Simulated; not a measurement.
# TaCuN2, PBE with spin-orbit coupling: a self-consistent calculation at fixed positions

Program: an electronic-structure code (development build), plane waves with its own PAW datasets. The cell is strained, with displaced atoms. It was generated, and needn't be a real material.

## Input

Lengths are in Å, energies in eV and positions fractional. Keys for the starting density, mixing and convergence are left out.

```yaml
crystal:
  lattice:
    - [3.183306, -0.035947, -0.015233]
    - [-1.622784, 2.73653, 0.044326]
    - [-0.007481, -1.7338, 5.745893]
  atoms:
    - { symbol: Ta, position: [0.509048, 0.000162, 0.482469] }
    - { symbol: Cu, position: [0.025004, 0.019332, 0.005755], spin: 1, spin_axis: [-0.00125, -0.28888, 0.95736] }
    - { symbol: "N", position: [0.116553, 0.243558, 0.355252] }
    - { symbol: "N", position: [0.89485, 0.769233, 0.652166] }
kpoints:
  mp_grid: { grid: [7, 7, 3], shift: [0.0, 0.0, 0.5] }
magnetization:
  noncollinear: true
  spin_orbit: true
scf:
  occupations: { method: fermi_dirac }
hamiltonian:
  pseudopotentials: { kind: paw_fr }
  xc: pbe
basis:
  ecutwfc: 420
```

## Result

- Free energy: -17349.2490 eV per cell, -4337.3122 eV per atom (its zero depends on the PAW datasets)
- Energy extrapolated to zero smearing: -17349.2487 eV per cell
- Valence electrons: 42
- k-points at the start of the run: 147
- Spin: spinor wavefunctions, with every site's spin moment under 0.01 μB

Electrons near each atom are the smooth valence density's integral over a sphere (radii in Å: Ta 1.40, Cu 1.40, N 1.02). The spheres may overlap, only waves up to 11 Å⁻¹ are summed, and the values aren't ionic charges.

| Atom | Electrons |
|---|---|
| Ta 1 | 12.08 |
| Cu 2 | 18.46 |
| N 3 | 5.28 |
| N 4 | 5.07 |

Long-wave Fourier components of the smooth valence density, as its integral over the cell times exp(-iG·r), in electrons:

| h k l | d, Å | Re | Im |
|---|---|---|---|
| 0 0 1 | 5.769 | 1.66 | -1.60 |
| 0 0 2 | 2.884 | 18.4 | 0.43 |
| 1 -1 0 | 2.748 | 12.7 | -0.13 |
| 1 0 0 | 2.689 | 12.8 | -2.01 |
| 0 1 -1 | 2.673 | 12.9 | -0.60 |
| 1 -1 1 | 2.625 | 20.0 | -0.72 |
| 0 1 0 | 2.613 | 19.4 | -1.69 |
| 1 0 -1 | 2.590 | 19.0 | -2.49 |
| 1 -1 -1 | 2.358 | 12.0 | -0.90 |
| 1 0 1 | 2.308 | 11.8 | -1.91 |
| 0 1 -2 | 2.274 | 11.7 | -1.60 |
| 0 1 1 | 2.166 | 3.78 | -2.09 |
| 1 -1 2 | 2.142 | 3.73 | -1.78 |
| 1 0 -2 | 2.133 | 4.18 | 0.02 |

This state isn't known to be the ground state.
